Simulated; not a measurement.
# S2Au4, RPBE: a self-consistent calculation at fixed positions

Program: an electronic-structure code (development build), plane waves with its own PAW datasets. The cell is strained, with displaced atoms. It was generated, and needn't be a real material.

## Input

Lengths are in Å, energies in eV and positions fractional. Keys for the starting density, mixing and convergence are left out.

```yaml
crystal:
  lattice:
    - [5.049911, -0.089243, -0.038352]
    - [-0.089243, 5.096448, 0.081254]
    - [-0.038352, 0.081254, 5.180119]
  atoms:
    - { symbol: S, position: [0.993715, 0.056149, 0.985739] }
    - { symbol: S, position: [0.494484, 0.500457, 0.421955] }
    - { symbol: Au, position: [0.238921, 0.244612, 0.243564] }
    - { symbol: Au, position: [0.247033, 0.728485, 0.722358] }
    - { symbol: Au, position: [0.747627, 0.77976, 0.239568] }
    - { symbol: Au, position: [0.737995, 0.251151, 0.781569] }
kpoints:
  mp_grid: { grid: [4, 4, 4], shift: [0.5, 0.0, 0.0] }
magnetization:
  spin_polarized: false
scf:
  occupations: { method: fermi_dirac }
  lower_state_search: "off"
hamiltonian:
  pseudopotentials: { kind: paw }
  xc: rpbe
basis:
  ecutwfc: 420
```

## Result

- Free energy: -54461.9430 eV per cell, -9076.9905 eV per atom (its zero depends on the PAW datasets)
- Energy extrapolated to zero smearing: -54461.9430 eV per cell
- Valence electrons: 88
- k-points at the start of the run: 32
- Spin: not polarised

Electrons near each atom are the smooth valence density's integral over a sphere (radii in Å: S 1.32, Au 1.40). The spheres may overlap, only waves up to 11 Å⁻¹ are summed, and the values aren't ionic charges.

| Atom | Electrons |
|---|---|
| S 1 | 6.72 |
| S 2 | 6.26 |
| Au 3 | 18.49 |
| Au 4 | 17.76 |
| Au 5 | 18.18 |
| Au 6 | 18.24 |

Long-wave Fourier components of the smooth valence density, as the integral over the cell of the density times exp(-iG·r), in electrons:

| h k l | d, Å | Re | Im |
|---|---|---|---|
| 0 0 1 | 5.178 | 2.58 | -2.19 |
| 0 1 0 | 5.092 | 0.95 | -1.86 |
| 0 1 1 | 3.689 | 6.56 | -8.89 |
| 1 -1 0 | 3.649 | 6.25 | 5.14 |
| 1 0 -1 | 3.640 | 5.97 | 5.16 |
| 1 0 1 | 3.589 | 6.03 | 5.95 |
| 0 1 -1 | 3.575 | 6.54 | -2.84 |
| 1 1 0 | 3.524 | 6.34 | 2.91 |
| 1 -1 -1 | 3.030 | -1.19 | 48.1 |
| 1 -1 1 | 2.938 | 3.24 | -45.6 |
| 1 1 1 | 2.929 | -2.36 | 43.2 |
| 1 1 -1 | 2.897 | 0.79 | -44.6 |
| 0 0 2 | 2.589 | -35.9 | 0.24 |
| 0 2 0 | 2.546 | -35.4 | -0.81 |

This state isn't known to be the ground state.
